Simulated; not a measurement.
# W, B3LYP: a self-consistent calculation at fixed positions

Program: an electronic-structure code (development build), plane waves with its own PAW datasets. The system is an isolated atom, molecule or cluster in a periodic box.

## Input

Lengths are in Å, energies in eV and positions fractional. Keys for the starting density, mixing and convergence are left out.

```yaml
crystal:
  lattice:
    - [7.661421, 0.0, 0.0]
    - [0.0, 7.661421, 0.0]
    - [0.0, 0.0, 7.661421]
  atoms:
    - { symbol: W, position: [0.5, 0.5, 0.5], spin: 4.0 }
kpoints:
  mp_grid: { grid: [1, 1, 1], shift: [0, 0, 0] }
magnetization:
  spin_polarized: true
scf:
  occupations: { method: fermi_dirac, width: 0.0801 }
hamiltonian:
  pseudopotentials: { kind: paw }
  xc: b3lyp
basis:
  ecutwfc: 420
```

## Result

- Free energy: -10389.9202 eV per cell, -10389.9202 eV per atom (its zero depends on the PAW datasets)
- Energy extrapolated to zero smearing: -10389.9202 eV per cell
- Valence electrons: 14
- k-points at the start of the run: 1
- Spin: collinear
- Total spin moment of the cell: about 6.0 μB

Electrons near each atom are the smooth valence density's integral over a sphere (radii in Å: W 1.40). The spheres may overlap, only waves up to 11 Å⁻¹ are summed, and the values aren't ionic charges. The spin moments are the program's own, from other spheres that don't overlap.

| Atom | Electrons | Spin moment, μB |
|---|---|---|
| W 1 | 12.06 | 5.96 |

Long-wave Fourier components of the smooth valence density, as its integral over the cell times exp(-iG·r), in electrons:

| h k l | d, Å | Re | Im |
|---|---|---|---|
| 0 0 1 | 7.661 | -12.5 | 0.00 |
| 0 1 0 | 7.661 | -12.5 | 0.00 |
| 1 0 0 | 7.661 | -12.5 | 0.00 |
| 0 1 1 | 5.417 | 11.2 | 0.00 |
| 0 1 -1 | 5.417 | 11.2 | 0.00 |
| 1 0 1 | 5.417 | 11.2 | 0.00 |
| 1 0 -1 | 5.417 | 11.2 | 0.00 |
| 1 1 0 | 5.417 | 11.2 | 0.00 |
| 1 -1 0 | 5.417 | 11.2 | 0.00 |
| 1 1 1 | 4.423 | -10.2 | 0.00 |
| 1 1 -1 | 4.423 | -10.2 | 0.00 |
| 1 -1 1 | 4.423 | -10.2 | 0.00 |
| 1 -1 -1 | 4.423 | -10.2 | 0.00 |
| 0 0 2 | 3.831 | 9.28 | 0.00 |

This state isn't known to be the ground state.
